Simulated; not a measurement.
# Fe2, PBE: a self-consistent calculation at fixed positions

Program: an electronic-structure code (development build), plane waves with its own PAW datasets. The cell is a known structure type with other elements put in, at an estimated volume. It was generated, and needn't be a real material.

## Input

Lengths are in Å, energies in eV and positions fractional. Keys for the starting density, mixing and convergence are left out.

```yaml
crystal:
  lattice:
    - [2.87699184, 0.0, 0.0]
    - [0.0, 2.87699184, 0.0]
    - [0.0, 0.0, 2.87699184]
  atoms:
    - { symbol: Fe, position: [0.0, 0.0, 0.0], spin: 3.14, spin_axis: [0.0, 0.0, 1.0] }
    - { symbol: Fe, position: [0.5, 0.5, 0.5], spin: 3.14, spin_axis: [0.86603, 0.0, -0.5] }
kpoints:
  mp_grid: { grid: [6, 6, 6], shift: [0.0, 0.0, 0.0] }
magnetization:
  noncollinear: true
  spin_orbit: false
scf:
  occupations: { method: fermi_dirac, width: 0.0305 }
hamiltonian:
  pseudopotentials: { kind: paw }
  xc: pbe
basis:
  ecutwfc: 420
```

## Result

The moments were held by a constraint that the input above leaves out: spin_locking {"lock_directions": true}.

- Free energy: -8960.3005 eV per cell, -4480.1503 eV per atom (its zero depends on the PAW datasets)
- Energy extrapolated to zero smearing: -8960.2927 eV per cell
- Valence electrons: 32
- k-points at the start of the run: 20
- Spin: spinor wavefunctions
- Total spin moment of the cell: about (1.8, 0.0, 1.0) μB

Electrons near each atom are the smooth valence density's integral over a sphere (radii in Å: Fe 1.40). The spheres may overlap, only waves up to 11 Å⁻¹ are summed, and the values aren't ionic charges. The spin moments are the program's own, under a smooth weight round each atom that overlaps its neighbours', so an atom can show some of a neighbour's spin and they needn't add up to the total.

| Atom | Electrons | Spin moment (x, y, z), μB |
|---|---|---|
| Fe 1 | 15.85 | 0.02, 0.00, 1.98 |
| Fe 2 | 15.85 | 1.73, 0.00, -0.97 |

Long-wave Fourier components of the smooth valence density, as its integral over the cell times exp(-iG·r), in electrons:

| h k l | d, Å | Re | Im |
|---|---|---|---|
| 0 1 1 | 2.034 | 17.0 | 0.00 |
| 0 1 -1 | 2.034 | 17.0 | 0.00 |
| 1 0 1 | 2.034 | 17.0 | 0.00 |
| 1 0 -1 | 2.034 | 17.0 | 0.00 |
| 1 1 0 | 2.034 | 17.0 | 0.00 |
| 1 -1 0 | 2.034 | 17.0 | 0.00 |
| 0 0 2 | 1.438 | 11.1 | 0.00 |
| 0 2 0 | 1.438 | 11.1 | 0.00 |
| 2 0 0 | 1.438 | 11.1 | 0.00 |
| 1 1 2 | 1.175 | 7.58 | 0.00 |
| 1 1 -2 | 1.175 | 7.58 | 0.00 |
| 1 2 1 | 1.175 | 7.58 | 0.00 |
| 1 2 -1 | 1.175 | 7.58 | 0.00 |
| 1 -2 1 | 1.175 | 7.58 | 0.00 |
